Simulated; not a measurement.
# Sr3In2Br2O5, BLYP: a self-consistent calculation at fixed positions

Program: an electronic-structure code (development build), plane waves with its own PAW datasets. The cell is a known structure type with other elements put in, then strained and with its atoms displaced. It was generated, and needn't be a real material.

## Input

Lengths are in Å, energies in eV and positions fractional. Keys for the starting density, mixing and convergence are left out.

```yaml
crystal:
  lattice:
    - [0.000115, 4.063583, 0.008928]
    - [4.057058, 0.000115, -0.003314]
    - [2.038657, 2.004722, -12.303162]
  atoms:
    - { symbol: Sr, position: [0.506615, 0.524885, 0.996806] }
    - { symbol: Sr, position: [0.302954, 0.361542, 0.325548] }
    - { symbol: Sr, position: [0.641068, 0.664832, 0.687961] }
    - { symbol: In, position: [0.104696, 0.115247, 0.851904] }
    - { symbol: In, position: [0.932999, 0.945976, 0.163793] }
    - { symbol: Br, position: [0.235464, 0.180371, 0.593363] }
    - { symbol: Br, position: [0.780688, 0.817743, 0.408395] }
    - { symbol: O, position: [0.606559, 0.099642, 0.813895] }
    - { symbol: O, position: [0.120949, 0.645033, 0.820622] }
    - { symbol: O, position: [0.366207, 0.870839, 0.189297] }
    - { symbol: O, position: [0.880902, 0.459607, 0.1722] }
    - { symbol: O, position: [0.006552, 0.963865, 0.992744] }
kpoints:
  mp_grid: { grid: [5, 5, 2], shift: [0.0, 0.5, 0.5] }
magnetization:
  spin_polarized: false
scf:
  occupations: { method: fermi_dirac, width: 0.0152 }
  lower_state_search: "off"
hamiltonian:
  pseudopotentials: { kind: paw }
  xc: blyp
basis:
  ecutwfc: 420
```

## Result

- Free energy: -30343.2750 eV per cell, -2528.6063 eV per atom (its zero depends on the PAW datasets)
- Energy extrapolated to zero smearing: -30343.2750 eV per cell
- Valence electrons: 100
- k-points at the start of the run: 25
- Spin: not polarised

Electrons near each atom are the smooth valence density's integral over a sphere (radii in Å: Sr 1.40, In 1.40, Br 1.40, O 0.95). The spheres may overlap, only waves up to 11 Å⁻¹ are summed, and the values aren't ionic charges.

| Atom | Electrons |
|---|---|
| Sr 1 | 7.98 |
| Sr 2 | 8.09 |
| Sr 3 | 8.12 |
| In 4 | 12.52 |
| In 5 | 12.18 |
| Br 6 | 6.22 |
| Br 7 | 6.22 |
| O 8 | 5.74 |
| O 9 | 5.75 |
| O 10 | 5.78 |
| O 11 | 5.73 |
| O 12 | 5.87 |

Long-wave Fourier components of the smooth valence density, as its integral over the cell times exp(-iG·r), in electrons:

| h k l | d, Å | Re | Im |
|---|---|---|---|
| 0 0 1 | 12.306 | 20.1 | 0.28 |
| 0 0 2 | 6.153 | -15.5 | 2.31 |
| 0 0 3 | 4.102 | -13.4 | 1.83 |
| 1 0 0 | 4.012 | 10.1 | -3.65 |
| 1 0 1 | 4.006 | 12.3 | -4.33 |
| 0 1 1 | 4.004 | 11.0 | 2.61 |
| 0 1 0 | 4.002 | 10.7 | 3.31 |
| 1 0 -1 | 3.648 | 6.99 | 3.01 |
| 0 1 2 | 3.639 | 7.39 | -0.53 |
| 1 0 2 | 3.635 | 8.00 | 1.20 |
| 0 1 -1 | 3.634 | 2.83 | 0.54 |
| 1 0 -2 | 3.140 | -9.72 | 0.31 |
| 0 1 3 | 3.133 | -8.98 | 3.96 |
| 0 1 -2 | 3.128 | -9.59 | -1.43 |

This state isn't known to be the ground state.
